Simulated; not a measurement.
# Ti4C4O12, PBE +U: a self-consistent calculation at fixed positions

Program: an electronic-structure code (development build), plane waves with its own PAW datasets. The cell is a known structure type with other elements put in, at an estimated volume. It was generated, and needn't be a real material.

## Input

Lengths are in Å, energies in eV and positions fractional. Keys for the starting density, mixing and convergence are left out.

```yaml
crystal:
  lattice:
    - [2.43193686, 4.21223804, 0.0]
    - [-4.86387372, 5.61631706, 5.31617302]
    - [2.43193686, 1.40407901, 5.31617302]
  atoms:
    - { symbol: Ti, position: [0.0, 0.0, 0.0], spin: 1.0 }
    - { symbol: Ti, position: [0.5, 0.5, 0.5], spin: 1.0 }
    - { symbol: Ti, position: [0.25, 0.25, 0.25], spin: -1.0 }
    - { symbol: Ti, position: [0.75, 0.75, 0.75], spin: -1.0 }
    - { symbol: C, position: [0.125, 0.625, 0.125] }
    - { symbol: C, position: [0.625, 0.125, 0.625] }
    - { symbol: C, position: [0.375, 0.875, 0.375] }
    - { symbol: C, position: [0.875, 0.375, 0.875] }
    - { symbol: O, position: [0.2596, 0.4904, 0.2596] }
    - { symbol: O, position: [0.7596, 0.9904, 0.7596] }
    - { symbol: O, position: [0.2596, 0.7596, 0.9904] }
    - { symbol: O, position: [0.7596, 0.2596, 0.4904] }
    - { symbol: O, position: [0.3558, 0.125, 0.625] }
    - { symbol: O, position: [0.8558, 0.625, 0.125] }
    - { symbol: O, position: [0.2404, 0.0096, 0.2404] }
    - { symbol: O, position: [0.7404, 0.5096, 0.7404] }
    - { symbol: O, position: [0.2404, 0.7404, 0.5096] }
    - { symbol: O, position: [0.7404, 0.2404, 0.0096] }
    - { symbol: O, position: [0.1442, 0.375, 0.875] }
    - { symbol: O, position: [0.6442, 0.875, 0.375] }
kpoints:
  mp_grid: { grid: [4, 3, 4], shift: [0.0, 0.5, 0.0] }
magnetization:
  spin_polarized: true
scf:
  occupations: { method: fermi_dirac }
hamiltonian:
  pseudopotentials: { kind: paw }
  xc: pbe
  hubbard:
    projectors: all-electron-ortho-atomic
    sites: [{ species: Ti, l: d, u_eff: 3.99 }]
basis:
  ecutwfc: 420
```

## Result

- Free energy: -17809.7970 eV per cell, -890.4898 eV per atom (its zero depends on the PAW datasets)
- Energy extrapolated to zero smearing: -17809.7970 eV per cell
- Valence electrons: 136
- k-points at the start of the run: 26
- Spin: collinear
- Total spin moment of the cell: about 0.0 μB

Electrons near each atom are the smooth valence density's integral over a sphere (radii in Å: Ti 1.40, C 1.06, O 0.95). The spheres may overlap, only waves up to 11 Å⁻¹ are summed, and the values aren't ionic charges. The spin moments are the program's own, from other spheres that don't overlap.

| Atom | Electrons | Spin moment, μB |
|---|---|---|
| Ti 1 | 10.79 | 1.45 |
| Ti 2 | 10.79 | 1.45 |
| Ti 3 | 10.79 | -1.45 |
| Ti 4 | 10.79 | -1.45 |
| C 5 | 5.69 | 0.00 |
| C 6 | 5.69 | 0.00 |
| C 7 | 5.69 | 0.00 |
| C 8 | 5.69 | 0.00 |
| O 9 | 5.95 | 0.00 |
| O 10 | 5.95 | 0.00 |
| O 11 | 5.95 | 0.00 |
| O 12 | 5.95 | 0.00 |
| O 13 | 5.95 | 0.00 |
| O 14 | 5.95 | 0.00 |
| O 15 | 5.95 | 0.00 |
| O 16 | 5.95 | 0.00 |
| O 17 | 5.95 | 0.00 |
| O 18 | 5.95 | 0.00 |
| O 19 | 5.95 | 0.00 |
| O 20 | 5.95 | 0.00 |

Long-wave Fourier components of the smooth valence density, as its integral over the cell times exp(-iG·r), in electrons:

| h k l | d, Å | Re | Im |
|---|---|---|---|
| 0 1 -1 | 3.724 | 8.80 | 0.00 |
| 1 -1 0 | 3.724 | 8.80 | 0.00 |
| 1 2 1 | 3.724 | 8.79 | 0.00 |
| 1 0 -1 | 2.896 | 49.6 | 0.00 |
| 0 3 1 | 2.896 | 49.6 | 0.00 |
| 1 1 2 | 2.896 | 49.6 | 0.00 |
| 0 2 2 | 2.658 | -29.4 | 0.00 |
| 1 -2 1 | 2.432 | 11.8 | 0.00 |
| 1 3 0 | 2.432 | 11.8 | 0.00 |
| 2 1 1 | 2.432 | 11.8 | 0.00 |
| 1 -3 0 | 2.212 | 30.5 | 0.00 |
| 1 -1 2 | 2.212 | -30.5 | 0.00 |
| 1 2 -1 | 2.212 | 30.5 | 0.00 |
| 2 0 0 | 2.212 | -30.5 | 0.00 |

This state isn't known to be the ground state.
